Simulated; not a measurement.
# Sr4Pd4Al2, PBE: a self-consistent calculation at fixed positions

Program: an electronic-structure code (development build), plane waves with its own PAW datasets. The cell is disordered. It was generated, and needn't be a real material.

## Input

Lengths are in Å, energies in eV and positions fractional. Keys for the starting density, mixing and convergence are left out.

```yaml
crystal:
  lattice:
    - [6.25445, 0.921306, 0.158601]
    - [0.56559, 6.204149, -0.657513]
    - [-0.061646, 0.290565, 6.660775]
  atoms:
    - { symbol: Sr, position: [0.045309, 0.064167, 0.020918] }
    - { symbol: Sr, position: [0.517575, 0.730673, 0.404577] }
    - { symbol: Sr, position: [0.293623, 0.278861, 0.404821] }
    - { symbol: Sr, position: [0.567948, 0.979912, 0.860076] }
    - { symbol: Pd, position: [0.824897, 0.192985, 0.434555] }
    - { symbol: Pd, position: [0.312391, 0.59158, 0.024122] }
    - { symbol: Pd, position: [0.785387, 0.538975, 0.018005] }
    - { symbol: Pd, position: [0.995619, 0.720015, 0.315852] }
    - { symbol: Al, position: [0.56832, 0.41633, 0.720283] }
    - { symbol: Al, position: [0.982223, 0.592668, 0.680096] }
kpoints:
  mp_grid: { grid: [3, 3, 3], shift: [0.5, 0.5, 0.5] }
magnetization:
  spin_polarized: false
scf:
  occupations: { method: fermi_dirac }
  lower_state_search: "off"
hamiltonian:
  pseudopotentials: { kind: paw }
  xc: pbe
basis:
  ecutwfc: 420
```

## Result

- Free energy: -43144.6122 eV per cell, -4314.4612 eV per atom (its zero depends on the PAW datasets)
- Energy extrapolated to zero smearing: -43144.5053 eV per cell
- Valence electrons: 118
- k-points at the start of the run: 14
- Spin: not polarised

Electrons near each atom are the smooth valence density's integral over a sphere (radii in Å: Sr 1.40, Pd 1.40, Al 1.40). The spheres may overlap, only waves up to 11 Å⁻¹ are summed, and the values aren't ionic charges.

| Atom | Electrons |
|---|---|
| Sr 1 | 8.10 |
| Sr 2 | 8.14 |
| Sr 3 | 8.16 |
| Sr 4 | 8.11 |
| Pd 5 | 17.14 |
| Pd 6 | 17.20 |
| Pd 7 | 17.24 |
| Pd 8 | 17.24 |
| Al 9 | 2.16 |
| Al 10 | 1.90 |

Long-wave Fourier components of the smooth valence density, as its integral over the cell times exp(-iG·r), in electrons:

| h k l | d, Å | Re | Im |
|---|---|---|---|
| 0 0 1 | 6.650 | 9.30 | -25.9 |
| 1 0 0 | 6.149 | 11.4 | 11.1 |
| 0 1 0 | 6.080 | -17.5 | 11.5 |
| 1 1 0 | 4.936 | 10.4 | 2.86 |
| 0 1 -1 | 4.651 | -26.0 | 9.23 |
| 1 0 1 | 4.602 | -6.55 | -23.6 |
| 1 0 -1 | 4.432 | -4.33 | 9.37 |
| 0 1 1 | 4.339 | -8.96 | 22.8 |
| 1 1 -1 | 4.014 | -8.00 | -3.16 |
| 1 1 1 | 3.915 | 6.33 | -14.4 |
| 1 -1 0 | 3.894 | -5.74 | 3.83 |
| 1 -1 1 | 3.465 | -1.77 | -7.18 |
| 0 0 2 | 3.325 | 31.0 | 24.4 |
| 1 -1 -1 | 3.264 | 9.35 | -2.83 |

This state isn't known to be the ground state.
